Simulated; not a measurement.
# Ge4Ag4Ho3, PBE: a self-consistent calculation at fixed positions

Program: an electronic-structure code (development build), plane waves with its own PAW datasets. The cell is a known structure type with other elements put in, then strained and with its atoms displaced. It was generated, and needn't be a real material.

## Input

Lengths are in Å, energies in eV and positions fractional. Keys for the starting density, mixing and convergence are left out.

```yaml
crystal:
  lattice:
    - [-0.131921, -0.017789, 4.410541]
    - [0.079873, -7.008301, 0.028258]
    - [7.49115, 3.429535, -2.438498]
  atoms:
    - { symbol: Ge, position: [0.493983, 0.77552, 0.009006] }
    - { symbol: Ge, position: [0.519572, 0.192372, 0.985202] }
    - { symbol: Ag, position: [0.325378, 0.158724, 0.672341] }
    - { symbol: Ag, position: [0.653302, 0.85118, 0.329407] }
    - { symbol: Ag, position: [0.354913, 0.543474, 0.658701] }
    - { symbol: Ag, position: [0.665081, 0.465485, 0.331427] }
    - { symbol: Ho, position: [0.135091, 0.144883, 0.257441] }
    - { symbol: Ho, position: [0.897204, 0.904757, 0.771241] }
    - { symbol: Ho, position: [0.004493, 0.487539, 0.997911] }
    - { symbol: Ge, position: [0.202783, 0.71696, 0.405853] }
    - { symbol: Ge, position: [0.768354, 0.267463, 0.574494] }
kpoints:
  mp_grid: { grid: [4, 3, 3], shift: [0.0, 0.5, 0.5] }
magnetization:
  spin_polarized: false
scf:
  occupations: { method: fermi_dirac }
  lower_state_search: "off"
hamiltonian:
  pseudopotentials: { kind: paw }
  xc: pbe
basis:
  ecutwfc: 420
```

## Result

- Free energy: -81497.3022 eV per cell, -7408.8457 eV per atom (its zero depends on the PAW datasets)
- Energy extrapolated to zero smearing: -81496.2304 eV per cell
- Valence electrons: 195
- k-points at the start of the run: 19
- Spin: not polarised

Electrons near each atom are the smooth valence density's integral over a sphere (radii in Å: Ge 1.40, Ag 1.40, Ho 1.40). The spheres may overlap, only waves up to 11 Å⁻¹ are summed, and the values aren't ionic charges.

| Atom | Electrons |
|---|---|
| Ge 1 | 12.96 |
| Ge 2 | 13.05 |
| Ag 3 | 18.28 |
| Ag 4 | 18.28 |
| Ag 5 | 18.13 |
| Ag 6 | 18.15 |
| Ho 7 | 18.89 |
| Ho 8 | 18.88 |
| Ho 9 | 18.95 |
| Ge 10 | 12.95 |
| Ge 11 | 12.97 |

Long-wave Fourier components of the smooth valence density, as its integral over the cell times exp(-iG·r), in electrons:

| h k l | d, Å | Re | Im |
|---|---|---|---|
| 0 0 1 | 7.454 | -10.5 | -1.29 |
| 0 1 0 | 6.398 | -3.05 | -4.90 |
| 0 1 -1 | 6.286 | -6.31 | -3.02 |
| 1 0 -1 | 4.294 | -3.95 | 0.71 |
| 1 0 0 | 4.158 | -10.6 | -1.48 |
| 0 1 1 | 4.098 | 7.64 | 5.66 |
| 0 1 -2 | 4.010 | 0.85 | -3.39 |
| 1 1 -1 | 3.744 | 8.71 | -7.64 |
| 0 0 2 | 3.727 | -12.2 | 7.35 |
| 1 -1 0 | 3.714 | 8.37 | 4.26 |
| 0 2 -1 | 3.503 | 3.55 | -4.07 |
| 1 -1 -1 | 3.410 | -13.5 | -1.08 |
| 1 1 -2 | 3.398 | -7.74 | 4.57 |
| 1 0 -2 | 3.398 | 13.7 | -1.48 |

This state isn't known to be the ground state.
